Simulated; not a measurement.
# Ba2Ti2O6, r2SCAN +U: a self-consistent calculation at fixed positions

Program: an electronic-structure code (development build), plane waves with its own PAW datasets. The cell matches entry 9014743 of the Crystallography Open Database, at 0.984 times its volume per atom.

## Input

Lengths are in Å, energies in eV and positions fractional. Keys for the starting density, mixing and convergence are left out.

```yaml
crystal:
  lattice:
    - [3.99360157, 0.01116062, 3.98238127]
    - [0.01119046, 3.98239122, 0.0]
    - [3.97122065, -0.01116062, -3.98238127]
  atoms:
    - { symbol: Ba, position: [0.0, 0.0, 0.0] }
    - { symbol: Ba, position: [0.5, 0.0, 0.5] }
    - { symbol: Ti, position: [0.4872, 0.4872, 0.0] }
    - { symbol: Ti, position: [0.9872, 0.4872, 0.5] }
    - { symbol: O, position: [0.2651, 0.5109, 0.2458] }
    - { symbol: O, position: [0.7651, 0.5109, 0.7458] }
    - { symbol: O, position: [0.2651, 0.5109, 0.7542] }
    - { symbol: O, position: [0.7651, 0.5109, 0.2542] }
    - { symbol: O, position: [0.0109, 0.0193, 0.5] }
    - { symbol: O, position: [0.5109, 0.0193, 0.0] }
kpoints:
  mp_grid: { grid: [3, 5, 3], shift: [0.5, 0.0, 0.0] }
magnetization:
  spin_polarized: false
scf:
  occupations: { method: fermi_dirac }
hamiltonian:
  pseudopotentials: { kind: paw }
  xc: r2scan
  hubbard: { projectors: atomic, sites: [{ species: Ti, l: d, u_eff: 1.96 }] }
basis:
  ecutwfc: 500
```

## Result

- Free energy: -20363.1506 eV per cell, -2036.3151 eV per atom (its zero depends on the PAW datasets)
- Energy extrapolated to zero smearing: -20363.1506 eV per cell
- Valence electrons: 80
- k-points at the start of the run: 16
- Spin: not polarised

Electrons near each atom are the smooth valence density's integral over a sphere (radii in Å: Ba 1.40, Ti 1.40, O 0.95). The spheres may overlap, only waves up to 11 Å⁻¹ are summed, and the values aren't ionic charges.

| Atom | Electrons |
|---|---|
| Ba 1 | 7.45 |
| Ba 2 | 7.45 |
| Ti 3 | 11.95 |
| Ti 4 | 11.95 |
| O 5 | 5.77 |
| O 6 | 5.77 |
| O 7 | 5.77 |
| O 8 | 5.77 |
| O 9 | 5.77 |
| O 10 | 5.77 |

Eigenvalues of the Hubbard occupation matrices (for one spin):

- Ti 3 3d: 0.30 0.31 0.31 0.47 0.47
- Ti 4 3d: 0.30 0.31 0.31 0.47 0.47

Long-wave Fourier components of the smooth valence density, as its integral over the cell times exp(-iG·r), in electrons:

| h k l | d, Å | Re | Im |
|---|---|---|---|
| 1 0 1 | 3.982 | -17.0 | -1.26 |
| 1 0 -1 | 3.982 | -17.0 | -1.26 |
| 0 1 0 | 3.982 | -17.0 | -1.26 |
| 2 0 0 | 2.820 | 10.9 | 4.38 |
| 1 1 1 | 2.820 | 10.9 | 4.38 |
| 1 1 -1 | 2.820 | 10.9 | 4.38 |
| 0 0 2 | 2.812 | 10.8 | 0.00 |
| 1 -1 1 | 2.812 | 10.8 | 0.00 |
| 1 -1 -1 | 2.812 | 10.8 | 0.00 |
| 2 1 0 | 2.306 | 13.8 | -8.42 |
| 0 1 -2 | 2.297 | 14.1 | -2.82 |
| 0 1 2 | 2.297 | 14.1 | -2.82 |
| 2 -1 0 | 2.297 | 14.1 | -2.82 |
| 2 0 2 | 1.991 | 29.1 | -1.67 |

This state isn't known to be the ground state.
